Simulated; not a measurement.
# Os2Sb4, RPBE: a self-consistent calculation at fixed positions

Program: an electronic-structure code (development build), plane waves with its own PAW datasets. The cell is a known structure type with other elements put in, then strained and with its atoms displaced. It was generated, and needn't be a real material.

## Input

Lengths are in Å, energies in eV and positions fractional. Keys for the starting density, mixing and convergence are left out.

```yaml
crystal:
  lattice:
    - [5.67221, -8.9e-05, -0.000615]
    - [-0.000103, 6.565881, -0.000262]
    - [-0.000352, -0.00013, 3.243864]
  atoms:
    - { symbol: Os, position: [0.005769, 0.002702, 0.008019] }
    - { symbol: Os, position: [0.488709, 0.493445, 0.467717] }
    - { symbol: Sb, position: [0.157441, 0.364785, 0.985745] }
    - { symbol: Sb, position: [0.836974, 0.622253, 0.981882] }
    - { symbol: Sb, position: [0.680174, 0.120979, 0.501055] }
    - { symbol: Sb, position: [0.322361, 0.879456, 0.487019] }
kpoints:
  mp_grid: { grid: [3, 3, 6], shift: [0.0, 0.0, 0.0] }
magnetization:
  spin_polarized: false
scf:
  occupations: { method: tetrahedron }
  lower_state_search: "off"
hamiltonian:
  pseudopotentials: { kind: paw }
  xc: rpbe
basis:
  ecutwfc: 420
```

## Result

- Free energy: -48766.0216 eV per cell, -8127.6703 eV per atom (its zero depends on the PAW datasets)
- Valence electrons: 92
- k-points at the start of the run: 28
- Spin: not polarised

Electrons near each atom are the smooth valence density's integral over a sphere (radii in Å: Os 1.40, Sb 1.40). The spheres may overlap, only waves up to 11 Å⁻¹ are summed, and the values aren't ionic charges.

| Atom | Electrons |
|---|---|
| Os 1 | 15.24 |
| Os 2 | 14.97 |
| Sb 3 | 13.53 |
| Sb 4 | 13.41 |
| Sb 5 | 13.45 |
| Sb 6 | 13.46 |

Long-wave Fourier components of the smooth valence density, as its integral over the cell times exp(-iG·r), in electrons:

| h k l | d, Å | Re | Im |
|---|---|---|---|
| 0 1 0 | 6.566 | 0.94 | -1.59 |
| 1 0 0 | 5.672 | 2.58 | -1.15 |
| 1 -1 0 | 4.292 | 8.54 | 0.14 |
| 1 1 0 | 4.292 | 8.91 | -0.63 |
| 0 2 0 | 3.283 | 19.8 | 0.40 |
| 0 0 1 | 3.244 | 0.15 | -1.31 |
| 0 1 -1 | 2.908 | -7.24 | 0.09 |
| 0 1 1 | 2.908 | -6.56 | -0.62 |
| 1 -2 0 | 2.841 | -30.1 | 1.11 |
| 1 2 0 | 2.841 | 28.6 | -0.72 |
| 2 0 0 | 2.836 | -0.87 | 0.49 |
| 1 0 -1 | 2.816 | 34.2 | -2.14 |
| 1 0 1 | 2.816 | 32.2 | 2.82 |
| 2 -1 0 | 2.604 | 16.2 | -1.30 |

This state isn't known to be the ground state.
